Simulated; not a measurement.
# OH, PBE: a self-consistent calculation at fixed positions

Program: an electronic-structure code (development build), plane waves with its own PAW datasets. The system is an isolated atom, molecule or cluster in a periodic box.

## Input

Lengths are in Å, energies in eV and positions fractional. Keys for the starting density, mixing and convergence are left out.

```yaml
crystal:
  lattice:
    - [11.004119, 0.0, 0.0]
    - [0.0, 10.297169, 0.0]
    - [0.0, 0.0, 10.882162]
  atoms:
    - { symbol: O, position: [0.525799642, 0.499042711, 0.53370436], spin: 1.0 }
    - { symbol: H, position: [0.474200358, 0.500957289, 0.46629564] }
kpoints:
  mp_grid: { grid: [1, 1, 1], shift: [0.0, 0.0, 0.0] }
magnetization:
  spin_polarized: true
scf:
  occupations: { method: fermi_dirac }
hamiltonian:
  pseudopotentials: { kind: paw }
  xc: pbe
basis:
  ecutwfc: 420
```

## Result

- Free energy: -580.1400 eV per cell, -290.0700 eV per atom (its zero depends on the PAW datasets)
- Energy extrapolated to zero smearing: -580.1333 eV per cell
- Valence electrons: 7
- k-points at the start of the run: 1
- Spin: collinear
- Total spin moment of the cell: about 1.0 μB

Electrons near each atom are the smooth valence density's integral over a sphere (radii in Å: O 0.95, H 0.66). The spheres may overlap, only waves up to 11 Å⁻¹ are summed, and the values aren't ionic charges. The spin moments are the program's own, from other spheres that don't overlap.

| Atom | Electrons | Spin moment, μB |
|---|---|---|
| O 1 | 5.53 | 0.29 |
| H 2 | 1.16 | 0.00 |

Long-wave Fourier components of the smooth valence density, as its integral over the cell times exp(-iG·r), in electrons:

| h k l | d, Å | Re | Im |
|---|---|---|---|
| 1 0 0 | 11.004 | -6.70 | 0.89 |
| 0 0 1 | 10.882 | -6.63 | 1.16 |
| 0 1 0 | 10.297 | -6.79 | -0.03 |
| 1 0 1 | 7.738 | 6.15 | -1.96 |
| 1 0 -1 | 7.738 | 6.54 | 0.27 |
| 1 1 0 | 7.519 | 6.51 | -0.83 |
| 1 -1 0 | 7.519 | 6.49 | -0.90 |
| 0 1 1 | 7.479 | 6.44 | -1.09 |
| 0 1 -1 | 7.479 | 6.43 | 1.16 |
| 1 1 1 | 6.186 | -5.98 | 1.87 |
| 1 1 -1 | 6.186 | -6.36 | -0.29 |
| 1 -1 1 | 6.186 | -5.96 | 1.93 |
| 1 -1 -1 | 6.186 | -6.35 | -0.23 |
| 2 0 0 | 5.502 | 5.87 | -1.60 |

This state isn't known to be the ground state.
